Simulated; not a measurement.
# Gd3S3Te3, a composed functional: a self-consistent calculation at fixed positions

Program: an electronic-structure code (development build), plane waves with its own PAW datasets. The cell is a known structure type with other elements put in, at an estimated volume. It was generated, and needn't be a real material.

## Input

Lengths are in Å, energies in eV and positions fractional. Keys for the starting density, mixing and convergence are left out.

```yaml
crystal:
  lattice:
    - [5.182763, 8.976803, 0.0]
    - [-5.182763, 8.976803, 0.0]
    - [0.0, 0.0, 4.034416]
  atoms:
    - { symbol: Gd, position: [0.814, 0.365, 0.5] }
    - { symbol: Gd, position: [0.365, 0.821, 0.5] }
    - { symbol: Gd, position: [0.821, 0.814, 0.5] }
    - { symbol: S, position: [0.184, 0.184, 0.5] }
    - { symbol: S, position: [0.184, 0.632, 0.5] }
    - { symbol: S, position: [0.632, 0.184, 0.5] }
    - { symbol: Te, position: [0.517, 0.981, 0.0] }
    - { symbol: Te, position: [0.981, 0.502, 0.0] }
    - { symbol: Te, position: [0.502, 0.517, 0.0] }
kpoints:
  mp_grid: { grid: [2, 2, 5], shift: [0.0, 0.0, 0.5] }
magnetization:
  spin_polarized: false
scf:
  occupations: { method: fermi_dirac }
  lower_state_search: "off"
hamiltonian:
  pseudopotentials: { kind: paw }
  xc:
    exchange: { pbe: { weight: 1.0, kappa: 0.571, mu: 0.1975 } }
    correlation: pbe
basis:
  ecutwfc: 420
```

## Result

- Free energy: -51429.7697 eV per cell, -5714.4189 eV per atom (its zero depends on the PAW datasets)
- Energy extrapolated to zero smearing: -51428.3160 eV per cell
- Valence electrons: 120
- k-points at the start of the run: 6
- Spin: not polarised

Electrons near each atom are the smooth valence density's integral over a sphere (radii in Å: Gd 1.40, S 1.32, Te 1.40). The spheres may overlap, only waves up to 11 Å⁻¹ are summed, and the values aren't ionic charges.

| Atom | Electrons |
|---|---|
| Gd 1 | 15.66 |
| Gd 2 | 15.66 |
| Gd 3 | 15.66 |
| S 4 | 4.92 |
| S 5 | 4.92 |
| S 6 | 4.92 |
| Te 7 | 13.94 |
| Te 8 | 13.94 |
| Te 9 | 13.94 |

Long-wave Fourier components of the smooth valence density, as its integral over the cell times exp(-iG·r), in electrons:

| h k l | d, Å | Re | Im |
|---|---|---|---|
| 0 1 0 | 8.977 | -11.7 | 15.2 |
| 1 0 0 | 8.977 | -11.7 | 15.2 |
| 1 1 0 | 8.977 | -11.7 | -15.2 |
| 1 -1 0 | 5.183 | -29.9 | 1.21 |
| 1 2 0 | 5.183 | -29.9 | 1.21 |
| 2 1 0 | 5.183 | -29.9 | -1.21 |
| 0 2 0 | 4.488 | 10.5 | 23.1 |
| 2 0 0 | 4.488 | 10.5 | 23.1 |
| 2 2 0 | 4.488 | 10.5 | -23.1 |
| 0 0 1 | 4.034 | -15.3 | 0.00 |
| 0 1 1 | 3.680 | -13.5 | -6.46 |
| 0 1 -1 | 3.680 | -13.5 | -6.46 |
| 1 0 1 | 3.680 | -13.5 | -6.46 |
| 1 0 -1 | 3.680 | -13.5 | -6.46 |

This state isn't known to be the ground state.
